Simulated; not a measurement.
# GaGe2Li2, PBE: a self-consistent calculation at fixed positions

Program: an electronic-structure code (development build), plane waves with its own PAW datasets. The cell is a crystal's, with a point defect. It was generated, and needn't be a real material.

## Input

Lengths are in Å, energies in eV and positions fractional. Keys for the starting density, mixing and convergence are left out.

```yaml
crystal:
  lattice:
    - [4.136523, -0.024022, 0.013715]
    - [-2.089065, 3.63008, -0.019294]
    - [0.022282, -0.02333, 6.744966]
  atoms:
    - { symbol: Ga, position: [0.321601, 0.656223, 0.056076] }
    - { symbol: Ge, position: [0.337383, 0.669723, 0.450465] }
    - { symbol: Ge, position: [0.663822, 0.334294, 0.945758] }
    - { symbol: Li, position: [0.992853, 0.991932, 0.252745] }
    - { symbol: Li, position: [0.007237, 0.003149, 0.743663] }
kpoints:
  mp_grid: { grid: [5, 5, 3], shift: [0.5, 0.0, 0.0] }
magnetization:
  spin_polarized: false
scf:
  occupations: { method: fermi_dirac }
  lower_state_search: "off"
hamiltonian:
  pseudopotentials: { kind: paw }
  xc: pbe
basis:
  ecutwfc: 420
```

## Result

- Free energy: -12782.5690 eV per cell, -2556.5138 eV per atom (its zero depends on the PAW datasets)
- Energy extrapolated to zero smearing: -12782.5422 eV per cell
- Valence electrons: 47
- k-points at the start of the run: 38
- Spin: not polarised

Electrons near each atom are the smooth valence density's integral over a sphere (radii in Å: Ga 1.40, Ge 1.40, Li 1.40). The spheres may overlap, only waves up to 11 Å⁻¹ are summed, and the values aren't ionic charges.

| Atom | Electrons |
|---|---|
| Ga 1 | 12.22 |
| Ge 2 | 12.61 |
| Ge 3 | 12.99 |
| Li 4 | 2.73 |
| Li 5 | 2.56 |

Long-wave Fourier components of the smooth valence density, as its integral over the cell times exp(-iG·r), in electrons:

| h k l | d, Å | Re | Im |
|---|---|---|---|
| 0 0 1 | 6.745 | 10.9 | -3.76 |
| 0 1 0 | 3.618 | -12.0 | 8.39 |
| 1 -1 0 | 3.609 | -11.4 | 8.34 |
| 1 0 0 | 3.573 | -11.3 | -8.80 |
| 0 0 2 | 3.372 | 19.7 | 6.11 |
| 0 1 -1 | 3.197 | -13.6 | -10.7 |
| 1 -1 1 | 3.194 | 4.00 | -7.37 |
| 0 1 1 | 3.179 | 3.19 | -7.50 |
| 1 -1 -1 | 3.170 | -12.8 | -10.4 |
| 1 0 1 | 3.160 | -12.0 | 9.40 |
| 1 0 -1 | 3.155 | 4.32 | 6.90 |
| 1 -1 2 | 2.475 | -8.04 | 3.07 |
| 0 1 -2 | 2.475 | -18.0 | 7.62 |
| 0 1 2 | 2.458 | -8.67 | 3.08 |

This state isn't known to be the ground state.
